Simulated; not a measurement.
# CsZn4P3, PBE with spin-orbit coupling: a self-consistent calculation at fixed positions

Program: an electronic-structure code (development build), plane waves with its own PAW datasets. The cell is a known structure type with other elements put in, then strained and with its atoms displaced. It was generated, and needn't be a real material.

## Input

Lengths are in Å, energies in eV and positions fractional. Keys for the starting density, mixing and convergence are left out.

```yaml
crystal:
  lattice:
    - [4.078031, -0.020324, -0.009188]
    - [-0.020324, 4.007112, -0.008311]
    - [-0.022791, -0.020615, 10.024059]
  atoms:
    - { symbol: Cs, position: [0.968057, 0.064247, 0.49016] }
    - { symbol: Zn, position: [0.977974, 0.550782, 0.141844] }
    - { symbol: Zn, position: [0.500085, 0.039181, 0.161146] }
    - { symbol: Zn, position: [0.977099, 0.495911, 0.846699] }
    - { symbol: Zn, position: [0.486573, 0.958238, 0.837372] }
    - { symbol: P, position: [0.496383, 0.492567, 0.299192] }
    - { symbol: P, position: [0.594614, 0.499805, 0.710208] }
    - { symbol: P, position: [0.0037, 0.970675, 0.974571] }
kpoints:
  mp_grid: { grid: [5, 5, 2], shift: [0.0, 0.0, 0.0] }
magnetization:
  noncollinear: true
  spin_orbit: true
scf:
  occupations: { method: fermi_dirac }
hamiltonian:
  pseudopotentials: { kind: paw_fr }
  xc: pbe
basis:
  ecutwfc: 420
```

## Result

- Free energy: -21219.4471 eV per cell, -2652.4309 eV per atom (its zero depends on the PAW datasets)
- Energy extrapolated to zero smearing: -21219.4416 eV per cell
- Valence electrons: 72
- k-points at the start of the run: 26
- Spin: spinor wavefunctions, with every site's spin moment under 0.01 μB

Electrons near each atom are the smooth valence density's integral over a sphere (radii in Å: Cs 1.40, Zn 1.40, P 1.39). The spheres may overlap, only waves up to 11 Å⁻¹ are summed, and the values aren't ionic charges.

| Atom | Electrons |
|---|---|
| Cs 1 | 6.71 |
| Zn 2 | 11.22 |
| Zn 3 | 11.26 |
| Zn 4 | 11.72 |
| Zn 5 | 11.48 |
| P 6 | 4.51 |
| P 7 | 4.78 |
| P 8 | 4.74 |

Long-wave Fourier components of the smooth valence density, as its integral over the cell times exp(-iG·r), in electrons:

| h k l | d, Å | Re | Im |
|---|---|---|---|
| 0 0 1 | 10.024 | 19.9 | 0.90 |
| 0 0 2 | 5.012 | -12.0 | 1.66 |
| 1 0 0 | 4.078 | 1.96 | 4.43 |
| 0 1 0 | 4.007 | 1.10 | 1.48 |
| 1 0 -1 | 3.783 | 1.98 | -1.03 |
| 1 0 1 | 3.771 | 0.13 | 0.77 |
| 0 1 -1 | 3.726 | 0.54 | 4.65 |
| 0 1 1 | 3.715 | -3.12 | 3.31 |
| 0 0 3 | 3.341 | -32.5 | -1.95 |
| 1 0 -2 | 3.170 | 10.1 | -1.18 |
| 1 0 2 | 3.156 | 12.3 | -0.32 |
| 0 1 -2 | 3.136 | 6.42 | -2.05 |
| 0 1 2 | 3.123 | 4.49 | -0.77 |
| 1 -1 0 | 2.873 | -24.7 | -4.99 |

This state isn't known to be the ground state.
